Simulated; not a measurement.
# Pt2ZnIn, r2SCAN: a self-consistent calculation at fixed positions

Program: an electronic-structure code (development build), plane waves with its own PAW datasets. The cell is a known structure type with other elements put in, at an estimated volume, with no exact symmetry. It was generated, and needn't be a real material.

## Input

Lengths are in Å, energies in eV and positions fractional. Keys for the starting density, mixing and convergence are left out.

```yaml
crystal:
  lattice:
    - [2.99854154, -0.03867243, -0.01527383]
    - [-0.03867243, 2.96014688, 0.01305861]
    - [-0.03813292, 0.03260141, 7.32107338]
  atoms:
    - { symbol: Pt, position: [0.505023, 0.457146, 0.219122] }
    - { symbol: Pt, position: [0.479579, 0.496186, 0.773982] }
    - { symbol: Zn, position: [0.941572, 0.937517, 0.010489] }
    - { symbol: In, position: [0.009035, 0.030017, 0.512607] }
kpoints:
  mp_grid: { grid: [6, 6, 3], shift: [0.5, 0.0, 0.5] }
magnetization:
  spin_polarized: false
scf:
  occupations: { method: gaussian, width: 0.0128 }
  lower_state_search: "off"
hamiltonian:
  pseudopotentials: { kind: paw }
  xc: r2scan
basis:
  ecutwfc: 500
```

## Result

- Free energy: -34012.8892 eV per cell, -8503.2223 eV per atom (its zero depends on the PAW datasets)
- Energy extrapolated to zero smearing: -34012.8891 eV per cell
- Valence electrons: 61
- k-points at the start of the run: 54
- Spin: not polarised

Electrons near each atom are the smooth valence density's integral over a sphere (radii in Å: Pt 1.40, Zn 1.40, In 1.40). The spheres may overlap, only waves up to 11 Å⁻¹ are summed, and the values aren't ionic charges.

| Atom | Electrons |
|---|---|
| Pt 1 | 17.05 |
| Pt 2 | 17.03 |
| Zn 3 | 11.59 |
| In 4 | 11.55 |

Long-wave Fourier components of the smooth valence density, as its integral over the cell times exp(-iG·r), in electrons:

| h k l | d, Å | Re | Im |
|---|---|---|---|
| 0 0 1 | 7.321 | 5.18 | 0.30 |
| 0 0 2 | 3.660 | -6.09 | -3.67 |
| 1 0 0 | 2.998 | -6.29 | 1.57 |
| 0 1 0 | 2.959 | -6.08 | -1.31 |
| 1 0 -1 | 2.784 | -4.75 | 3.13 |
| 1 0 1 | 2.764 | -1.05 | 3.23 |
| 0 1 1 | 2.752 | -4.82 | 3.46 |
| 0 1 -1 | 2.735 | -0.65 | 4.20 |
| 0 0 3 | 2.440 | -7.15 | -0.59 |
| 1 0 -2 | 2.331 | 26.9 | 4.09 |
| 0 1 2 | 2.311 | 26.4 | 2.59 |
| 1 0 2 | 2.308 | 27.9 | 1.86 |
| 0 1 -2 | 2.292 | 27.2 | 4.96 |
| 1 -1 0 | 2.134 | 25.8 | -0.86 |

This state isn't known to be the ground state.
